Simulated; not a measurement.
# Fe2, PBE: a self-consistent calculation at fixed positions

Program: an electronic-structure code (development build), plane waves with its own PAW datasets. The system is an isolated atom, molecule or cluster in a periodic box.

## Input

Lengths are in Å, energies in eV and positions fractional. Keys for the starting density, mixing and convergence are left out.

```yaml
crystal:
  lattice:
    - [11.603577, 0.0, 0.0]
    - [0.0, 9.600956, 0.0]
    - [0.0, 0.0, 6.512343]
  atoms:
    - { symbol: Fe, position: [0.681416, 0.470297, 0.636389] }
    - { symbol: Fe, position: [0.437907, 0.444464, 0.690734] }
kpoints:
  mp_grid: { grid: [1, 1, 1], shift: [0.0, 0.0, 0.0] }
magnetization:
  spin_polarized: false
scf:
  occupations: { method: fermi_dirac }
  lower_state_search: "off"
hamiltonian:
  pseudopotentials: { kind: paw }
  xc: pbe
basis:
  ecutwfc: 420
```

## Result

- Free energy: -8948.4792 eV per cell, -4474.2396 eV per atom (its zero depends on the PAW datasets)
- Energy extrapolated to zero smearing: -8948.0094 eV per cell
- Valence electrons: 32
- k-points at the start of the run: 1
- Spin: not polarised

Electrons near each atom are the smooth valence density's integral over a sphere (radii in Å: Fe 1.40). The spheres may overlap, only waves up to 11 Å⁻¹ are summed, and the values aren't ionic charges.

| Atom | Electrons |
|---|---|
| Fe 1 | 14.83 |
| Fe 2 | 14.83 |

Long-wave Fourier components of the smooth valence density, as its integral over the cell times exp(-iG·r), in electrons:

| h k l | d, Å | Re | Im |
|---|---|---|---|
| 1 0 0 | 11.604 | -21.1 | 8.28 |
| 0 1 0 | 9.601 | -29.5 | -8.08 |
| 1 1 0 | 7.397 | 19.9 | -2.14 |
| 1 -1 0 | 7.397 | 18.6 | -13.9 |
| 0 0 1 | 6.512 | -14.9 | 24.6 |
| 2 0 0 | 5.802 | 1.17 | -1.09 |
| 1 0 1 | 5.679 | 3.97 | -23.4 |
| 1 0 -1 | 5.679 | 13.6 | 10.4 |
| 0 1 1 | 5.389 | 20.3 | -19.3 |
| 0 1 -1 | 5.389 | 7.42 | 26.3 |
| 2 1 0 | 4.966 | 0.65 | -0.34 |
| 2 -1 0 | 4.966 | -1.95 | 3.16 |
| 1 1 1 | 4.888 | -9.12 | 19.6 |
| 1 1 -1 | 4.888 | -8.90 | -11.7 |

This state isn't known to be the ground state.
